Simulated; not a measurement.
# Ag4Er4, r2SCAN: a self-consistent calculation at fixed positions

Program: an electronic-structure code (development build), plane waves with its own PAW datasets. The cell is a known structure type with other elements put in, at an estimated volume. It was generated, and needn't be a real material.

## Input

Lengths are in Å, energies in eV and positions fractional. Keys for the starting density, mixing and convergence are left out.

```yaml
crystal:
  lattice:
    - [7.648372, 0.0, 0.0]
    - [0.0, 4.705915, 0.0]
    - [0.0, 0.0, 6.077382]
  atoms:
    - { symbol: Ag, position: [0.041, 0.25, 0.603] }
    - { symbol: Ag, position: [0.459, 0.75, 0.103] }
    - { symbol: Ag, position: [0.541, 0.25, 0.897] }
    - { symbol: Ag, position: [0.959, 0.75, 0.397] }
    - { symbol: Er, position: [0.167, 0.25, 0.147] }
    - { symbol: Er, position: [0.333, 0.75, 0.647] }
    - { symbol: Er, position: [0.667, 0.25, 0.353] }
    - { symbol: Er, position: [0.833, 0.75, 0.853] }
kpoints:
  mp_grid: { grid: [3, 4, 3], shift: [0.5, 0.0, 0.5] }
magnetization:
  spin_polarized: false
scf:
  occupations: { method: fermi_dirac }
  lower_state_search: standard
hamiltonian:
  pseudopotentials: { kind: paw }
  xc: r2scan
basis:
  ecutwfc: 500
```

## Result

- Free energy: -78804.8147 eV per cell, -9850.6018 eV per atom (its zero depends on the PAW datasets)
- Energy extrapolated to zero smearing: -78804.0061 eV per cell
- Valence electrons: 164
- k-points at the start of the run: 19 (the crystal's symmetry wasn't imposed)
- Spin: not polarised

Electrons near each atom are the smooth valence density's integral over a sphere (radii in Å: Ag 1.40, Er 1.40). The spheres may overlap, only waves up to 11 Å⁻¹ are summed, and the values aren't ionic charges.

| Atom | Electrons |
|---|---|
| Ag 1 | 18.17 |
| Ag 2 | 18.17 |
| Ag 3 | 18.17 |
| Ag 4 | 18.17 |
| Er 5 | 19.88 |
| Er 6 | 19.88 |
| Er 7 | 19.88 |
| Er 8 | 19.88 |

Long-wave Fourier components of the smooth valence density, as the integral over the cell of the density times exp(-iG·r), in electrons:

| h k l | d, Å | Re | Im |
|---|---|---|---|
| 1 0 1 | 4.758 | -27.7 | 0.00 |
| 1 0 -1 | 4.758 | -27.7 | 0.00 |
| 2 0 0 | 3.824 | 17.6 | 0.00 |
| 0 1 1 | 3.721 | -17.3 | 0.00 |
| 0 1 -1 | 3.721 | 17.3 | 0.00 |
| 1 1 1 | 3.346 | -21.3 | 0.00 |
| 1 1 -1 | 3.346 | -21.3 | 0.00 |
| 1 -1 1 | 3.346 | 21.3 | 0.00 |
| 1 -1 -1 | 3.346 | 21.3 | 0.00 |
| 2 0 1 | 3.237 | -26.1 | 0.00 |
| 2 0 -1 | 3.237 | 26.1 | 0.00 |
| 0 0 2 | 3.039 | -2.23 | 0.00 |
| 2 1 0 | 2.968 | -74.6 | 0.00 |
| 2 -1 0 | 2.968 | 74.6 | 0.00 |

This state isn't known to be the ground state. Spin polarisation was switched off, and a magnetic state may lie much lower.
